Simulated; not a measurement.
# Pd2B12, a composed functional: a self-consistent calculation at fixed positions

Program: an electronic-structure code (development build), plane waves with its own PAW datasets. The cell is a slab in vacuum. It was generated, and needn't be a real material.

## Input

Lengths are in Å, energies in eV and positions fractional. Keys for the starting density, mixing and convergence are left out.

```yaml
crystal:
  lattice:
    - [3.779885, 0.0, 0.0]
    - [-0.145451, -3.827189, 0.0]
    - [0.0, 0.0, 15.330229]
  atoms:
    - { symbol: Pd, position: [0.992435, 0.000787, 0.216785] }
    - { symbol: Pd, position: [0.943246, 0.929868, 0.460672] }
    - { symbol: B, position: [0.521089, 0.466751, 0.026838] }
    - { symbol: B, position: [0.471922, 0.493021, 0.27276] }
    - { symbol: B, position: [0.48841, 0.188321, 0.099275] }
    - { symbol: B, position: [0.470944, 0.125547, 0.339624] }
    - { symbol: B, position: [0.464324, 0.462348, 0.167667] }
    - { symbol: B, position: [0.479779, 0.447774, 0.41264] }
    - { symbol: B, position: [0.497439, 0.795571, 0.09914] }
    - { symbol: B, position: [0.490315, 0.743374, 0.335075] }
    - { symbol: B, position: [0.182371, 0.496487, 0.094849] }
    - { symbol: B, position: [0.181312, 0.485945, 0.343882] }
    - { symbol: B, position: [0.820982, 0.500028, 0.098249] }
    - { symbol: B, position: [0.742876, 0.48951, 0.341138] }
kpoints:
  mp_grid: { grid: [5, 5, 1], shift: [0.5, 0.5, 0.0] }
magnetization:
  spin_polarized: false
scf:
  occupations: { method: fermi_dirac, width: 0.0202 }
  lower_state_search: "off"
hamiltonian:
  pseudopotentials: { kind: paw }
  xc: { exchange: rpw86, correlation: none }
basis:
  ecutwfc: 420
```

## Result

- Free energy: -15730.2702 eV per cell, -1123.5907 eV per atom (its zero depends on the PAW datasets)
- Energy extrapolated to zero smearing: -15730.2627 eV per cell
- Valence electrons: 72
- k-points at the start of the run: 13
- Spin: not polarised

Electrons near each atom are the smooth valence density's integral over a sphere (radii in Å: Pd 1.40, B 1.15). The spheres may overlap, only waves up to 11 Å⁻¹ are summed, and the values aren't ionic charges.

| Atom | Electrons |
|---|---|
| Pd 1 | 17.06 |
| Pd 2 | 16.91 |
| B 3 | 3.57 |
| B 4 | 4.61 |
| B 5 | 4.34 |
| B 6 | 3.85 |
| B 7 | 4.22 |
| B 8 | 3.80 |
| B 9 | 4.03 |
| B 10 | 5.08 |
| B 11 | 4.37 |
| B 12 | 4.21 |
| B 13 | 4.19 |
| B 14 | 4.67 |

Long-wave Fourier components of the smooth valence density, as its integral over the cell times exp(-iG·r), in electrons:

| h k l | d, Å | Re | Im |
|---|---|---|---|
| 0 0 1 | 15.330 | -8.78 | -45.6 |
| 0 0 2 | 7.665 | -1.76 | 0.62 |
| 0 0 3 | 5.110 | -12.6 | -9.42 |
| 0 0 4 | 3.833 | 6.63 | 11.3 |
| 0 1 0 | 3.827 | 13.2 | 4.57 |
| 1 0 0 | 3.777 | 13.4 | 4.11 |
| 0 1 1 | 3.713 | -9.59 | -13.4 |
| 0 1 -1 | 3.713 | -11.2 | 2.02 |
| 1 0 1 | 3.667 | -9.55 | -11.6 |
| 1 0 -1 | 3.667 | -11.0 | 3.30 |
| 0 1 2 | 3.424 | -3.88 | 4.72 |
| 0 1 -2 | 3.424 | 1.81 | 3.94 |
| 1 0 2 | 3.388 | -1.82 | 3.90 |
| 1 0 -2 | 3.388 | 1.74 | 3.83 |

This state isn't known to be the ground state.
